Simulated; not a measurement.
# In4Nd, PBE: a self-consistent calculation at fixed positions

Program: an electronic-structure code (development build), plane waves with its own PAW datasets. The cell is a known structure type with other elements put in, at an estimated volume. It was generated, and needn't be a real material.

## Input

Lengths are in Å, energies in eV and positions fractional. Keys for the starting density, mixing and convergence are left out.

```yaml
crystal:
  lattice:
    - [0.0, 4.924092, 0.0]
    - [4.924092, 0.0, 0.0]
    - [2.462046, 2.462046, -5.968718]
  atoms:
    - { symbol: In, position: [0.75, 0.25, 0.5] }
    - { symbol: In, position: [0.25, 0.75, 0.5] }
    - { symbol: In, position: [0.38, 0.38, 0.24] }
    - { symbol: In, position: [0.62, 0.62, 0.76] }
    - { symbol: Nd, position: [0.0, 0.0, 0.0] }
kpoints:
  mp_grid: { grid: [4, 4, 3], shift: [0.5, 0.5, 0.0] }
magnetization:
  spin_polarized: false
scf:
  occupations: { method: fermi_dirac }
  lower_state_search: "off"
hamiltonian:
  pseudopotentials: { kind: paw }
  xc: pbe
basis:
  ecutwfc: 420
```

## Result

- Free energy: -29721.4827 eV per cell, -5944.2965 eV per atom (its zero depends on the PAW datasets)
- Energy extrapolated to zero smearing: -29721.0999 eV per cell
- Valence electrons: 66
- k-points at the start of the run: 16
- Spin: not polarised

Electrons near each atom are the smooth valence density's integral over a sphere (radii in Å: In 1.40, Nd 1.40). The spheres may overlap, only waves up to 11 Å⁻¹ are summed, and the values aren't ionic charges.

| Atom | Electrons |
|---|---|
| In 1 | 11.49 |
| In 2 | 11.49 |
| In 3 | 11.54 |
| In 4 | 11.54 |
| Nd 5 | 11.42 |

Long-wave Fourier components of the smooth valence density, as its integral over the cell times exp(-iG·r), in electrons:

| h k l | d, Å | Re | Im |
|---|---|---|---|
| 0 0 1 | 5.969 | -9.65 | 0.00 |
| 0 1 0 | 4.552 | -5.03 | 0.00 |
| 0 1 1 | 4.552 | -5.02 | 0.00 |
| 1 0 0 | 4.552 | -5.03 | 0.00 |
| 1 0 1 | 4.552 | -5.02 | 0.00 |
| 1 1 1 | 3.482 | 7.60 | 0.00 |
| 1 -1 0 | 3.482 | 7.62 | 0.00 |
| 0 1 2 | 3.095 | 16.7 | 0.00 |
| 0 1 -1 | 3.095 | 16.7 | 0.00 |
| 1 0 2 | 3.095 | 16.7 | 0.00 |
| 1 0 -1 | 3.095 | 16.7 | 0.00 |
| 1 1 0 | 3.007 | 22.6 | 0.00 |
| 1 1 2 | 3.007 | 22.6 | 0.00 |
| 1 -1 1 | 3.007 | 22.6 | 0.00 |

This state isn't known to be the ground state.
